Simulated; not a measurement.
# Se4Tl2Ni4, r2SCAN: a self-consistent calculation at fixed positions

Program: an electronic-structure code (development build), plane waves with its own PAW datasets. The cell is a slab in vacuum. It was generated, and needn't be a real material.

## Input

Lengths are in Å, energies in eV and positions fractional. Keys for the starting density, mixing and convergence are left out.

```yaml
crystal:
  lattice:
    - [3.989872, 0.0, 0.0]
    - [1.833155, 8.875559, 0.0]
    - [0.0, 0.0, 21.54349084]
  atoms:
    - { symbol: Se, position: [0.273148, 0.456563, 0.44509983] }
    - { symbol: Se, position: [0.193786, 0.735738, 0.58440695] }
    - { symbol: Se, position: [0.5106, 0.851706, 0.43414305] }
    - { symbol: Se, position: [0.468085, 0.136004, 0.56333363] }
    - { symbol: Tl, position: [0.98381, 0.151122, 0.43092092] }
    - { symbol: Tl, position: [0.851932, 0.448295, 0.57853492] }
    - { symbol: Ni, position: [0.086028, 0.739908, 0.487809] }
    - { symbol: Ni, position: [0.029508, 0.025494, 0.60544927] }
    - { symbol: Ni, position: [0.765192, 0.592952, 0.39455073] }
    - { symbol: Ni, position: [0.562028, 0.870376, 0.53446301] }
kpoints:
  mp_grid: { grid: [5, 2, 1], shift: [0.5, 0.5, 0.0] }
magnetization:
  spin_polarized: false
scf:
  occupations: { method: fermi_dirac }
  lower_state_search: "off"
hamiltonian:
  pseudopotentials: { kind: paw }
  xc: r2scan
efield:
  axis: 3
  dipole_correction: true
basis:
  ecutwfc: 500
```

## Result

- Free energy: -68209.7327 eV per cell, -6820.9733 eV per atom (its zero depends on the PAW datasets)
- Energy extrapolated to zero smearing: -68209.5154 eV per cell
- Valence electrons: 162
- k-points at the start of the run: 5
- Spin: not polarised

Electrons near each atom are the smooth valence density's integral over a sphere (radii in Å: Se 1.40, Tl 1.40, Ni 1.38). The spheres may overlap, only waves up to 11 Å⁻¹ are summed, and the values aren't ionic charges.

| Atom | Electrons |
|---|---|
| Se 1 | 14.92 |
| Se 2 | 15.22 |
| Se 3 | 15.20 |
| Se 4 | 15.05 |
| Tl 5 | 11.14 |
| Tl 6 | 11.14 |
| Ni 7 | 17.80 |
| Ni 8 | 17.32 |
| Ni 9 | 17.17 |
| Ni 10 | 17.82 |

Long-wave Fourier components of the smooth valence density, as the integral over the cell of the density times exp(-iG·r), in electrons:

| h k l | d, Å | Re | Im |
|---|---|---|---|
| 0 0 1 | 21.544 | -144 | 5.59 |
| 0 0 2 | 10.772 | 97.3 | -8.87 |
| 0 1 0 | 8.876 | 12.1 | 35.0 |
| 0 1 1 | 8.206 | -7.23 | -14.2 |
| 0 1 -1 | 8.206 | -15.7 | -50.8 |
| 0 0 3 | 7.181 | -38.0 | 8.58 |
| 0 1 2 | 6.850 | 3.14 | -3.54 |
| 0 1 -2 | 6.850 | 16.0 | 55.3 |
| 0 1 3 | 5.583 | -1.26 | 11.9 |
| 0 1 -3 | 5.583 | -12.5 | -47.6 |
| 0 0 4 | 5.386 | -14.5 | -5.00 |
| 0 1 4 | 4.604 | 1.61 | -9.56 |
| 0 1 -4 | 4.604 | 6.24 | 32.0 |
| 0 2 0 | 4.438 | 1.64 | -4.75 |

This state isn't known to be the ground state. Spin polarisation was switched off, and a magnetic state may lie much lower.
